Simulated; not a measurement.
# B2Ni2O6F, PBE +U: a self-consistent calculation at fixed positions

Program: an electronic-structure code (development build), plane waves with its own PAW datasets. The cell is a crystal's, with a point defect. It was generated, and needn't be a real material.

## Input

Lengths are in Å, energies in eV and positions fractional. Keys for the starting density, mixing and convergence are left out.

```yaml
crystal:
  lattice:
    - [2.390014, 4.165662, 0.096363]
    - [-2.451293, 4.201042, 0.034884]
    - [0.08463, -2.709768, 5.014638]
  atoms:
    - { symbol: B, position: [0.299048, 0.271114, 0.788938] }
    - { symbol: B, position: [0.783137, 0.761717, 0.250141] }
    - { symbol: Ni, position: [0.993577, 0.984224, 0.975673] }
    - { symbol: Ni, position: [0.517023, 0.535473, 0.506331] }
    - { symbol: O, position: [0.534767, 0.989238, 0.758634] }
    - { symbol: O, position: [0.250584, 0.564646, 0.742939] }
    - { symbol: O, position: [0.954819, 0.263915, 0.761174] }
    - { symbol: O, position: [0.479131, 0.034187, 0.260942] }
    - { symbol: O, position: [0.762285, 0.429831, 0.234641] }
    - { symbol: O, position: [0.055526, 0.757846, 0.27206] }
    - { symbol: F, position: [0.711215, 0.683832, 0.893149] }
kpoints:
  mp_grid: { grid: [5, 5, 4], shift: [0.5, 0.0, 0.5] }
magnetization:
  spin_polarized: false
scf:
  occupations: { method: fermi_dirac }
  lower_state_search: "off"
hamiltonian:
  pseudopotentials: { kind: paw }
  xc: pbe
  hubbard:
    projectors: all-electron-ortho-atomic
    sites: [{ species: Ni, l: d, u_eff: 6.03 }]
basis:
  ecutwfc: 420
```

## Result

- Free energy: -16188.6224 eV per cell, -1471.6929 eV per atom (its zero depends on the PAW datasets)
- Energy extrapolated to zero smearing: -16188.5451 eV per cell
- Valence electrons: 85
- k-points at the start of the run: 50
- Spin: not polarised

Electrons near each atom are the smooth valence density's integral over a sphere (radii in Å: B 1.15, Ni 1.38, O 0.95, F 0.96). The spheres may overlap, only waves up to 11 Å⁻¹ are summed, and the values aren't ionic charges.

| Atom | Electrons |
|---|---|
| B 1 | 4.80 |
| B 2 | 5.14 |
| Ni 3 | 17.50 |
| Ni 4 | 17.48 |
| O 5 | 5.94 |
| O 6 | 5.76 |
| O 7 | 5.56 |
| O 8 | 5.68 |
| O 9 | 5.60 |
| O 10 | 5.91 |
| F 11 | 6.73 |

Eigenvalues of the Hubbard occupation matrices (for one spin):

- Ni 3 3d: 0.34 0.87 0.99 1.00 1.00
- Ni 4 3d: 0.30 0.90 0.99 1.00 1.00

Long-wave Fourier components of the smooth valence density, as its integral over the cell times exp(-iG·r), in electrons:

| h k l | d, Å | Re | Im |
|---|---|---|---|
| 0 0 1 | 5.055 | 5.03 | 6.74 |
| 0 1 0 | 4.056 | -1.60 | 9.46 |
| 1 0 0 | 4.053 | -1.52 | 8.09 |
| 1 1 -1 | 3.999 | -5.28 | 3.16 |
| 1 1 0 | 3.712 | 17.6 | -4.26 |
| 0 1 -1 | 3.696 | 22.6 | 1.63 |
| 1 0 -1 | 3.591 | 23.0 | 4.40 |
| 1 0 1 | 2.857 | 27.9 | 3.69 |
| 0 1 1 | 2.810 | 26.1 | 0.22 |
| 1 1 -2 | 2.766 | 27.2 | -2.41 |
| 0 0 2 | 2.528 | 0.44 | 9.27 |
| 1 1 1 | 2.493 | -1.15 | 1.71 |
| 0 1 -2 | 2.470 | 3.36 | 0.74 |
| 1 2 -1 | 2.432 | 17.8 | -9.16 |

This state isn't known to be the ground state.
